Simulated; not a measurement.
# BrY, r2SCAN: a self-consistent calculation at fixed positions

Program: an electronic-structure code (development build), plane waves with its own PAW datasets. The system is an isolated atom, molecule or cluster in a periodic box.

## Input

Lengths are in Å, energies in eV and positions fractional. Keys for the starting density, mixing and convergence are left out.

```yaml
crystal:
  lattice:
    - [12.73396, 0.0, 0.0]
    - [0.0, 12.73396, 0.0]
    - [0.0, 0.0, 12.73396]
  atoms:
    - { symbol: Br, position: [0.5, 0.5, 0.314890867], spin: 2.37 }
    - { symbol: "Y", position: [0.5, 0.5, 0.685109133], spin: 0.28 }
kpoints:
  mp_grid: { grid: [1, 1, 1], shift: [0.0, 0.0, 0.0] }
magnetization:
  spin_polarized: true
scf:
  occupations: { method: fermi_dirac }
  lower_state_search: "off"
hamiltonian:
  pseudopotentials: { kind: paw }
  xc: r2scan
basis:
  ecutwfc: 500
```

## Result

- Free energy: -6648.6847 eV per cell, -3324.3424 eV per atom (its zero depends on the PAW datasets)
- Valence electrons: 18
- Spin: collinear
- Total spin moment of the cell: about -2.1 μB

Electrons near each atom are the smooth valence density's integral over a sphere (radii in Å: Br 1.40, Y 1.40). The spheres may overlap, only waves up to 11 Å⁻¹ are summed, and the values aren't ionic charges. The spin moments are the program's own, from other spheres that don't overlap.

| Atom | Electrons | Spin moment, μB |
|---|---|---|
| Br 1 | 5.97 | 0.07 |
| Y 2 | 8.74 | -1.69 |

Long-wave Fourier components of the smooth valence density, as its integral over the cell times exp(-iG·r), in electrons:

| h k l | d, Å | Re | Im |
|---|---|---|---|
| 0 0 1 | 12.734 | -6.81 | 2.41 |
| 0 1 0 | 12.734 | -17.0 | 0.00 |
| 1 0 0 | 12.734 | -17.0 | 0.00 |
| 0 1 1 | 9.004 | 6.47 | -2.36 |
| 0 1 -1 | 9.004 | 6.47 | 2.36 |
| 1 0 1 | 9.004 | 6.47 | -2.36 |
| 1 0 -1 | 9.004 | 6.47 | 2.36 |
| 1 1 0 | 9.004 | 16.2 | 0.00 |
| 1 -1 0 | 9.004 | 16.2 | 0.00 |
| 1 1 1 | 7.352 | -6.14 | 2.32 |
| 1 1 -1 | 7.352 | -6.14 | -2.32 |
| 1 -1 1 | 7.352 | -6.14 | 2.32 |
| 1 -1 -1 | 7.352 | -6.14 | -2.32 |
| 0 0 2 | 6.367 | -10.2 | -1.83 |

This state isn't known to be the ground state.
